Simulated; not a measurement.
# PbCl6V, r2SCAN: a self-consistent calculation at fixed positions

Program: an electronic-structure code (development build), plane waves with its own PAW datasets. The cell is a known structure type with other elements put in, at an estimated volume. It was generated, and needn't be a real material.

## Input

Lengths are in Å, energies in eV and positions fractional. Keys for the starting density, mixing and convergence are left out.

```yaml
crystal:
  lattice:
    - [3.16253755, 5.47767212, 0.0]
    - [-3.16253755, 5.47767212, 0.0]
    - [0.0, -3.65177746, 5.72615931]
  atoms:
    - { symbol: Pb, position: [0.5, 0.5, 0.5] }
    - { symbol: Cl, position: [0.239, 0.619, 0.76] }
    - { symbol: Cl, position: [0.902, 0.239, 0.76] }
    - { symbol: Cl, position: [0.619, 0.902, 0.76] }
    - { symbol: Cl, position: [0.761, 0.381, 0.24] }
    - { symbol: Cl, position: [0.098, 0.761, 0.24] }
    - { symbol: Cl, position: [0.381, 0.098, 0.24] }
    - { symbol: V, position: [0.0, 0.0, 0.0] }
kpoints:
  mp_grid: { grid: [4, 4, 3], shift: [0.5, 0.5, 0.0] }
magnetization:
  spin_polarized: false
scf:
  occupations: { method: fermi_dirac }
  lower_state_search: "off"
hamiltonian:
  pseudopotentials: { kind: paw }
  xc: r2scan
basis:
  ecutwfc: 500
```

## Result

- Free energy: -21347.9139 eV per cell, -2668.4892 eV per atom (its zero depends on the PAW datasets)
- Energy extrapolated to zero smearing: -21347.7965 eV per cell
- Valence electrons: 69
- k-points at the start of the run: 24
- Spin: not polarised

Electrons near each atom are the smooth valence density's integral over a sphere (radii in Å: Pb 1.40, Cl 1.28, V 1.40). The spheres may overlap, only waves up to 11 Å⁻¹ are summed, and the values aren't ionic charges.

| Atom | Electrons |
|---|---|
| Pb 1 | 12.03 |
| Cl 2 | 6.25 |
| Cl 3 | 6.25 |
| Cl 4 | 6.24 |
| Cl 5 | 6.25 |
| Cl 6 | 6.25 |
| Cl 7 | 6.24 |
| V 8 | 11.97 |

Long-wave Fourier components of the smooth valence density, as its integral over the cell times exp(-iG·r), in electrons:

| h k l | d, Å | Re | Im |
|---|---|---|---|
| 0 0 1 | 5.726 | 1.97 | 0.00 |
| 1 0 0 | 5.219 | 1.58 | 0.00 |
| 0 1 0 | 5.219 | 1.58 | 0.00 |
| 1 1 -1 | 5.219 | 1.58 | 0.00 |
| 1 1 0 | 4.618 | 23.2 | 0.00 |
| 0 1 -1 | 4.618 | 23.2 | 0.00 |
| 1 0 -1 | 4.618 | 23.2 | 0.00 |
| 0 1 1 | 3.380 | 14.9 | 0.00 |
| 1 0 1 | 3.380 | 14.9 | 0.00 |
| 1 1 -2 | 3.380 | 14.9 | 0.00 |
| 2 1 -1 | 3.163 | 5.42 | 0.00 |
| 1 2 -1 | 3.163 | 5.42 | 0.00 |
| 1 -1 0 | 3.163 | 5.42 | 0.00 |
| 1 1 1 | 2.911 | -0.06 | 0.00 |

This state isn't known to be the ground state.
